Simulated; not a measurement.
# Cs4P6, PBE: a self-consistent calculation at fixed positions

Program: an electronic-structure code (development build), plane waves with its own PAW datasets. The cell is strained, with displaced atoms. It was generated, and needn't be a real material.

## Input

Lengths are in Å, energies in eV and positions fractional. Keys for the starting density, mixing and convergence are left out.

```yaml
crystal:
  lattice:
    - [-4.950216, -0.050707, 4.771188]
    - [4.971886, 0.105252, 4.794084]
    - [0.128125, 7.830756, 4.825977]
  atoms:
    - { symbol: Cs, position: [0.769068, 0.26559, 0.479158] }
    - { symbol: Cs, position: [0.212155, 0.744288, 0.514179] }
    - { symbol: P, position: [0.120401, 0.124882, 0.138474] }
    - { symbol: P, position: [0.268064, 0.261698, 0.855375] }
    - { symbol: P, position: [0.875621, 0.8842, 0.853329] }
    - { symbol: P, position: [0.739948, 0.760138, 0.127711] }
    - { symbol: P, position: [0.846009, 0.857598, 0.291367] }
    - { symbol: P, position: [0.146361, 0.135791, 0.728393] }
    - { symbol: Cs, position: [0.689934, 0.267694, 0.007931] }
    - { symbol: Cs, position: [0.288584, 0.699047, 0.000177] }
kpoints:
  mp_grid: { grid: [3, 3, 3], shift: [0.0, 0.5, 0.5] }
magnetization:
  spin_polarized: false
scf:
  occupations: { method: fermi_dirac }
  lower_state_search: "off"
hamiltonian:
  pseudopotentials: { kind: paw }
  xc: pbe
basis:
  ecutwfc: 420
```

## Result

- Free energy: -27221.7808 eV per cell, -2722.1781 eV per atom (its zero depends on the PAW datasets)
- Energy extrapolated to zero smearing: -27221.7785 eV per cell
- Valence electrons: 66
- k-points at the start of the run: 14
- Spin: not polarised

Electrons near each atom are the smooth valence density's integral over a sphere (radii in Å: Cs 1.40, P 1.39). The spheres may overlap, only waves up to 11 Å⁻¹ are summed, and the values aren't ionic charges.

| Atom | Electrons |
|---|---|
| Cs 1 | 6.68 |
| Cs 2 | 6.68 |
| P 3 | 4.63 |
| P 4 | 4.76 |
| P 5 | 4.74 |
| P 6 | 4.70 |
| P 7 | 4.63 |
| P 8 | 4.84 |
| Cs 9 | 6.71 |
| Cs 10 | 6.70 |

Long-wave Fourier components of the smooth valence density, as its integral over the cell times exp(-iG·r), in electrons:

| h k l | d, Å | Re | Im |
|---|---|---|---|
| 0 0 1 | 7.800 | 9.70 | -0.19 |
| 0 1 1 | 6.380 | 6.77 | -0.54 |
| 1 0 0 | 6.319 | 8.13 | 0.06 |
| 1 0 1 | 6.257 | 5.64 | -0.29 |
| 0 1 0 | 6.243 | 7.25 | -0.36 |
| 1 -1 0 | 4.959 | -0.52 | -0.06 |
| 1 1 1 | 4.782 | -3.53 | 1.12 |
| 1 -1 -1 | 4.245 | 6.86 | 0.70 |
| 0 1 2 | 4.213 | -5.64 | 0.54 |
| 1 0 -1 | 4.173 | -10.5 | -0.55 |
| 1 -1 1 | 4.128 | 7.99 | 2.26 |
| 1 0 2 | 4.120 | -7.13 | 0.61 |
| 1 1 2 | 4.098 | 12.4 | 1.76 |
| 0 1 -1 | 4.095 | -4.06 | -0.53 |

This state isn't known to be the ground state.
